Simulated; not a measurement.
# ZrZnCu2GaAs, PBE: a self-consistent calculation at fixed positions

Program: an electronic-structure code (development build), plane waves with its own PAW datasets. The cell is a stack of two films. It was generated, and needn't be a real material.

## Input

Lengths are in Å, energies in eV and positions fractional. Keys for the starting density, mixing and convergence are left out.

```yaml
crystal:
  lattice:
    - [4.235098, 0.00612, -0.009239]
    - [2.112249, -3.658598, 0.000886]
    - [-0.017221, -0.011848, 7.898921]
  atoms:
    - { symbol: Zr, position: [0.041715, 0.19344, 0.318914] }
    - { symbol: Zn, position: [0.382537, 0.549995, 0.050449] }
    - { symbol: Cu, position: [0.347165, 0.533838, 0.41516] }
    - { symbol: Cu, position: [0.73531, 0.8219, 0.200912] }
    - { symbol: Ga, position: [0.467732, 0.483043, 0.681224] }
    - { symbol: As, position: [0.805818, 0.884293, 0.79622] }
kpoints:
  mp_grid: { grid: [5, 5, 3], shift: [0.0, 0.0, 0.5] }
magnetization:
  spin_polarized: false
scf:
  occupations: { method: fermi_dirac }
  lower_state_search: "off"
hamiltonian:
  pseudopotentials: { kind: paw }
  xc: pbe
basis:
  ecutwfc: 420
```

## Result

- Free energy: -29390.2470 eV per cell, -4898.3745 eV per atom (its zero depends on the PAW datasets)
- Energy extrapolated to zero smearing: -29390.1776 eV per cell
- Valence electrons: 90
- k-points at the start of the run: 38
- Spin: not polarised

Electrons near each atom are the smooth valence density's integral over a sphere (radii in Å: Zr 1.40, Zn 1.40, Cu 1.40, Ga 1.40, As 1.40). The spheres may overlap, only waves up to 11 Å⁻¹ are summed, and the values aren't ionic charges.

| Atom | Electrons |
|---|---|
| Zr 1 | 10.15 |
| Zn 2 | 11.06 |
| Cu 3 | 18.91 |
| Cu 4 | 18.68 |
| Ga 5 | 12.20 |
| As 6 | 13.91 |

Long-wave Fourier components of the smooth valence density, as its integral over the cell times exp(-iG·r), in electrons:

| h k l | d, Å | Re | Im |
|---|---|---|---|
| 0 0 1 | 7.899 | -4.98 | -15.3 |
| 0 0 2 | 3.949 | -19.1 | 3.56 |
| 1 0 0 | 3.671 | -16.3 | 3.34 |
| 0 1 0 | 3.662 | -16.3 | 20.1 |
| 1 1 0 | 3.662 | 11.2 | 26.4 |
| 1 0 -1 | 3.336 | 6.44 | 16.9 |
| 0 1 1 | 3.326 | 16.2 | 9.81 |
| 1 1 -1 | 3.325 | -4.84 | -8.89 |
| 1 0 1 | 3.322 | 0.07 | 11.1 |
| 1 1 1 | 3.319 | -18.0 | 9.75 |
| 0 1 -1 | 3.318 | 8.02 | 8.06 |
| 1 0 -2 | 2.696 | -17.6 | -35.4 |
| 0 1 2 | 2.689 | -13.3 | -7.30 |
| 1 1 -2 | 2.688 | 20.8 | -6.65 |

This state isn't known to be the ground state.
